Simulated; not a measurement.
# Rb2F6V2, PBE +U: a self-consistent calculation at fixed positions

Program: an electronic-structure code (development build), plane waves with its own PAW datasets. The cell matches entry 4344528 of the Crystallography Open Database, at 1.025 times its volume per atom.

## Input

Lengths are in Å, energies in eV and positions fractional. Keys for the starting density, mixing and convergence are left out.

```yaml
crystal:
  lattice:
    - [8.43194755, 0.0, 0.0]
    - [0.0, 4.21597377, 0.0]
    - [0.0, 0.0, 4.21597377]
  atoms:
    - { symbol: Rb, position: [0.0, 0.0, 0.0] }
    - { symbol: Rb, position: [0.5, 0.0, 0.0] }
    - { symbol: F, position: [0.25, 0.5, 0.0] }
    - { symbol: F, position: [0.75, 0.5, 0.0] }
    - { symbol: F, position: [0.0, 0.5, 0.5] }
    - { symbol: F, position: [0.5, 0.5, 0.5] }
    - { symbol: F, position: [0.25, 0.0, 0.5] }
    - { symbol: F, position: [0.75, 0.0, 0.5] }
    - { symbol: V, position: [0.25, 0.5, 0.5] }
    - { symbol: V, position: [0.75, 0.5, 0.5] }
kpoints:
  mp_grid: { grid: [2, 4, 4], shift: [0.0, 0.0, 0.0] }
magnetization:
  spin_polarized: true
scf:
  occupations: { method: fermi_dirac }
hamiltonian:
  pseudopotentials: { kind: paw }
  xc: pbe
  hubbard:
    projectors: all-electron-ortho-atomic
    sites: [{ species: V, l: d, u: 7.12, j: 0.52 }]
basis:
  ecutwfc: 420
```

## Result

- Free energy: -17216.6878 eV per cell, -1721.6688 eV per atom (its zero depends on the PAW datasets)
- Energy extrapolated to zero smearing: -17216.6878 eV per cell
- Valence electrons: 86
- k-points at the start of the run: 20 (the crystal's symmetry wasn't imposed)
- Spin: collinear
- Total spin moment of the cell: about 0.0 μB

Electrons near each atom are the smooth valence density's integral over a sphere (radii in Å: Rb 1.40, F 0.96, V 1.40). The spheres may overlap, only waves up to 11 Å⁻¹ are summed, and the values aren't ionic charges. The spin moments are the program's own, from other spheres that don't overlap.

| Atom | Electrons | Spin moment, μB |
|---|---|---|
| Rb 1 | 7.47 | 0.00 |
| Rb 2 | 7.47 | 0.00 |
| F 3 | 6.74 | -0.02 |
| F 4 | 6.74 | 0.02 |
| F 5 | 6.74 | 0.00 |
| F 6 | 6.74 | 0.00 |
| F 7 | 6.74 | -0.02 |
| F 8 | 6.74 | 0.02 |
| V 9 | 12.08 | -2.29 |
| V 10 | 12.08 | 2.29 |

Long-wave Fourier components of the smooth valence density, as its integral over the cell times exp(-iG·r), in electrons:

| h k l | d, Å | Re | Im |
|---|---|---|---|
| 2 0 0 | 4.216 | -20.8 | 0.00 |
| 0 0 1 | 4.216 | -20.8 | 0.00 |
| 0 1 0 | 4.216 | -20.8 | 0.00 |
| 2 0 1 | 2.981 | 13.9 | 0.00 |
| 2 0 -1 | 2.981 | 13.9 | 0.00 |
| 2 1 0 | 2.981 | 13.9 | 0.00 |
| 2 -1 0 | 2.981 | 13.9 | 0.00 |
| 0 1 1 | 2.981 | 13.9 | 0.00 |
| 0 1 -1 | 2.981 | 13.9 | 0.00 |
| 2 1 1 | 2.434 | 20.6 | 0.00 |
| 2 1 -1 | 2.434 | 20.6 | 0.00 |
| 2 -1 1 | 2.434 | 20.6 | 0.00 |
| 2 -1 -1 | 2.434 | 20.6 | 0.00 |
| 4 0 0 | 2.108 | 42.0 | 0.00 |

This state isn't known to be the ground state.
